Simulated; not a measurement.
# Cu2F4Rb2, a composed functional: a self-consistent calculation at fixed positions

Program: an electronic-structure code (development build), plane waves with its own PAW datasets. The cell is a known structure type with other elements put in, at an estimated volume. It was generated, and needn't be a real material.

## Input

Lengths are in Å, energies in eV and positions fractional. Keys for the starting density, mixing and convergence are left out.

```yaml
crystal:
  lattice:
    - [4.847634, 0.0, 0.0]
    - [2.423817, -6.095038, 0.0]
    - [0.0, 0.0, -5.506831]
  atoms:
    - { symbol: Cu, position: [0.0, 0.0, 0.75] }
    - { symbol: Cu, position: [0.0, 0.0, 0.25] }
    - { symbol: F, position: [0.104, 0.792, 0.0] }
    - { symbol: F, position: [0.896, 0.208, 0.5] }
    - { symbol: F, position: [0.896, 0.208, 0.0] }
    - { symbol: F, position: [0.104, 0.792, 0.5] }
    - { symbol: Rb, position: [0.308, 0.384, 0.75] }
    - { symbol: Rb, position: [0.692, 0.616, 0.25] }
kpoints:
  mp_grid: { grid: [4, 3, 3], shift: [0.0, 0.0, 0.5] }
magnetization:
  spin_polarized: false
scf:
  occupations: { method: fermi_dirac }
  lower_state_search: "off"
hamiltonian:
  pseudopotentials: { kind: paw }
  xc: { exchange: { b88: 0.5, rpw86: 0.5 }, correlation: pbe }
total_charge: 1
basis:
  ecutwfc: 420
```

## Result

- Free energy: -23128.9701 eV per cell, -2891.1213 eV per atom (its zero depends on the PAW datasets)
- Energy extrapolated to zero smearing: -23128.8764 eV per cell
- Valence electrons: 83
- k-points at the start of the run: 14
- Spin: not polarised

Electrons near each atom are the smooth valence density's integral over a sphere (radii in Å: Cu 1.40, F 0.96, Rb 1.40). The spheres may overlap, only waves up to 11 Å⁻¹ are summed, and the values aren't ionic charges.

| Atom | Electrons |
|---|---|
| Cu 1 | 19.39 |
| Cu 2 | 19.39 |
| F 3 | 6.74 |
| F 4 | 6.74 |
| F 5 | 6.74 |
| F 6 | 6.74 |
| Rb 7 | 7.44 |
| Rb 8 | 7.44 |

Long-wave Fourier components of the smooth valence density, as its integral over the cell times exp(-iG·r), in electrons:

| h k l | d, Å | Re | Im |
|---|---|---|---|
| 0 1 0 | 6.095 | 31.3 | 0.00 |
| 1 0 0 | 4.505 | 49.0 | 0.00 |
| 1 1 0 | 4.505 | 49.0 | 0.00 |
| 0 1 1 | 4.086 | 7.62 | 0.00 |
| 0 1 -1 | 4.086 | -7.62 | 0.00 |
| 1 0 1 | 3.487 | 9.30 | 0.00 |
| 1 0 -1 | 3.487 | -9.30 | 0.00 |
| 1 1 1 | 3.487 | -9.30 | 0.00 |
| 1 1 -1 | 3.487 | 9.30 | 0.00 |
| 1 2 0 | 3.114 | 28.6 | 0.00 |
| 1 -1 0 | 3.114 | 28.6 | 0.00 |
| 0 2 0 | 3.047 | 10.9 | 0.00 |
| 0 0 2 | 2.753 | -14.4 | 0.00 |
| 1 2 1 | 2.711 | 3.36 | 0.00 |

This state isn't known to be the ground state.
